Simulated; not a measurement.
# Ag, r2SCAN: a self-consistent calculation at fixed positions

Program: an electronic-structure code (development build), plane waves with its own PAW datasets. The system is an isolated atom, molecule or cluster in a periodic box.

## Input

Lengths are in Å, energies in eV and positions fractional. Keys for the starting density, mixing and convergence are left out.

```yaml
crystal:
  lattice:
    - [9.294172, 0.0, 0.0]
    - [0.0, 10.885947, 0.0]
    - [0.0, 0.0, 11.63209]
  atoms:
    - { symbol: Ag, position: [0.074232, 0.541608, 0.97592] }
kpoints:
  mp_grid: { grid: [1, 1, 1], shift: [0.0, 0.0, 0.0] }
magnetization:
  spin_polarized: false
scf:
  occupations: { method: fermi_dirac, width: 0.0621 }
  lower_state_search: "off"
hamiltonian:
  pseudopotentials: { kind: paw }
  xc: r2scan
basis:
  ecutwfc: 500
```

## Result

- Free energy: -7600.7982 eV per cell, -7600.7982 eV per atom (its zero depends on the PAW datasets)
- Energy extrapolated to zero smearing: -7600.7551 eV per cell
- Valence electrons: 19
- k-points at the start of the run: 1
- Spin: not polarised

Electrons near each atom are the smooth valence density's integral over a sphere (radii in Å: Ag 1.40). The spheres may overlap, only waves up to 11 Å⁻¹ are summed, and the values aren't ionic charges.

| Atom | Electrons |
|---|---|
| Ag 1 | 17.81 |

Long-wave Fourier components of the smooth valence density, as its integral over the cell times exp(-iG·r), in electrons:

| h k l | d, Å | Re | Im |
|---|---|---|---|
| 0 0 1 | 11.632 | 18.2 | 2.77 |
| 0 1 0 | 10.886 | -17.7 | 4.74 |
| 1 0 0 | 9.294 | 16.1 | -8.13 |
| 0 1 1 | 7.948 | -17.7 | 1.95 |
| 0 1 -1 | 7.948 | -16.3 | 7.13 |
| 1 0 1 | 7.261 | 16.7 | -5.44 |
| 1 0 -1 | 7.261 | 14.3 | -10.2 |
| 1 1 0 | 7.068 | -13.0 | 11.6 |
| 1 -1 0 | 7.068 | -17.1 | 3.56 |
| 1 1 1 | 6.041 | -14.2 | 9.25 |
| 1 1 -1 | 6.041 | -10.8 | 13.1 |
| 1 -1 1 | 6.041 | -17.0 | 0.91 |
| 1 -1 -1 | 6.041 | -15.9 | 5.92 |
| 0 0 2 | 5.816 | 16.1 | 5.02 |

This state isn't known to be the ground state.
